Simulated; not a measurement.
# PaO2, BLYP: a self-consistent calculation at fixed positions

Program: an electronic-structure code (development build), plane waves with its own PAW datasets. The cell is strained, with displaced atoms. It was generated, and needn't be a real material.

## Input

Lengths are in Å, energies in eV and positions fractional. Keys for the starting density, mixing and convergence are left out.

```yaml
crystal:
  lattice:
    - [-0.01294, 2.711009, 2.737848]
    - [2.667021, -0.008702, 2.733611]
    - [2.717222, 2.756973, -0.058904]
  atoms:
    - { symbol: Pa, position: [0.954655, 0.008707, 0.004279] }
    - { symbol: O, position: [0.287107, 0.2452, 0.21631] }
    - { symbol: O, position: [0.726724, 0.756278, 0.734998] }
kpoints:
  mp_grid: { grid: [6, 6, 6], shift: [0.0, 0.5, 0.0] }
magnetization:
  spin_polarized: false
scf:
  occupations: { method: cold, width: 0.0305 }
  lower_state_search: "off"
hamiltonian:
  pseudopotentials: { kind: paw }
  xc: blyp
basis:
  ecutwfc: 420
```

## Result

- Free energy: -14824.4563 eV per cell, -4941.4854 eV per atom (its zero depends on the PAW datasets)
- Energy extrapolated to zero smearing: -14824.4563 eV per cell
- Valence electrons: 25
- k-points at the start of the run: 108
- Spin: not polarised

Electrons near each atom are the smooth valence density's integral over a sphere (radii in Å: Pa 1.40, O 0.95). The spheres may overlap, only waves up to 11 Å⁻¹ are summed, and the values aren't ionic charges.

| Atom | Electrons |
|---|---|
| Pa 1 | 9.87 |
| O 2 | 5.81 |
| O 3 | 5.78 |

Long-wave Fourier components of the smooth valence density, as the integral over the cell of the density times exp(-iG·r), in electrons:

| h k l | d, Å | Re | Im |
|---|---|---|---|
| 0 0 1 | 3.216 | 5.91 | -0.06 |
| 1 0 0 | 3.145 | 3.19 | 1.55 |
| 0 1 0 | 3.138 | 5.47 | -0.28 |
| 1 1 1 | 3.126 | 5.91 | 1.12 |
| 1 1 0 | 2.764 | -4.48 | 1.36 |
| 1 0 1 | 2.738 | -4.51 | 0.11 |
| 0 1 1 | 2.698 | -4.39 | -1.57 |
| 0 1 -1 | 1.964 | 7.52 | -0.99 |
| 1 0 -1 | 1.953 | 7.14 | -0.66 |
| 1 1 2 | 1.935 | 7.14 | 1.76 |
| 2 1 1 | 1.926 | 6.87 | 1.01 |
| 1 2 1 | 1.909 | 7.10 | 0.78 |
| 1 -1 0 | 1.909 | 6.93 | 0.24 |
| 1 1 -1 | 1.684 | -0.27 | 0.37 |

This state isn't known to be the ground state.
